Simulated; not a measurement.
# Se2Ni2Y, a composed functional: a self-consistent calculation at fixed positions

Program: an electronic-structure code (development build), plane waves with its own PAW datasets. The cell is a known structure type with other elements put in, then strained and with its atoms displaced. It was generated, and needn't be a real material.

## Input

Lengths are in Å, energies in eV and positions fractional. Keys for the starting density, mixing and convergence are left out.

```yaml
crystal:
  lattice:
    - [0.002572, 4.328062, 0.04002]
    - [4.071972, 0.002572, -0.017129]
    - [2.057983, 2.116927, -5.112259]
  atoms:
    - { symbol: Se, position: [0.35136, 0.365835, 0.273507] }
    - { symbol: Se, position: [0.645436, 0.625641, 0.744643] }
    - { symbol: Ni, position: [0.739603, 0.243222, 0.504303] }
    - { symbol: Ni, position: [0.271472, 0.770161, 0.467254] }
    - { symbol: "Y", position: [0.034164, 0.984068, 0.026975] }
kpoints:
  mp_grid: { grid: [3, 3, 2], shift: [0, 0, 0] }
magnetization:
  spin_polarized: false
scf:
  occupations: { method: methfessel_paxton, width: 0.0465 }
hamiltonian:
  pseudopotentials: { kind: paw }
  xc: { exchange: pbesol, correlation: pbesol, exx: { coeff: 0.09 } }
basis:
  ecutwfc: 420
```

## Result

The hybrid ran on the mesh above. Its free energy and density were then corrected to a 5×5×4 mesh, by adding the change that a PBEsol run showed between the two meshes.

- Free energy: -26278.6422 eV per cell, -5255.7284 eV per atom (its zero depends on the PAW datasets)
- Valence electrons: 79
- k-points at the start of the run: 10
- Spin: not polarised

Electrons near each atom are the smooth valence density's integral over a sphere (radii in Å: Se 1.40, Ni 1.38, Y 1.40). The spheres may overlap, only waves up to 11 Å⁻¹ are summed, and the values aren't ionic charges.

| Atom | Electrons |
|---|---|
| Se 1 | 15.36 |
| Se 2 | 15.19 |
| Ni 3 | 17.80 |
| Ni 4 | 17.91 |
| Y 5 | 8.73 |

Long-wave Fourier components of the smooth valence density, as its integral over the cell times exp(-iG·r), in electrons:

| h k l | d, Å | Re | Im |
|---|---|---|---|
| 0 0 1 | 5.123 | -26.7 | -4.13 |
| 1 0 0 | 4.013 | -11.6 | -1.51 |
| 1 0 1 | 3.960 | -12.9 | -1.76 |
| 0 1 1 | 3.795 | -8.92 | 0.06 |
| 0 1 0 | 3.773 | -7.89 | 0.12 |
| 1 1 1 | 2.967 | -0.76 | -2.23 |
| 1 -1 0 | 2.963 | -0.94 | -2.17 |
| 1 0 -1 | 2.706 | 27.2 | 0.27 |
| 1 0 2 | 2.657 | 21.7 | -3.39 |
| 0 1 2 | 2.627 | 16.3 | -2.96 |
| 0 1 -1 | 2.606 | 14.4 | 3.14 |
| 1 -1 -1 | 2.586 | 25.4 | -2.86 |
| 1 1 0 | 2.575 | 25.7 | -2.53 |
| 0 0 2 | 2.562 | 8.96 | 5.13 |

This state isn't known to be the ground state.
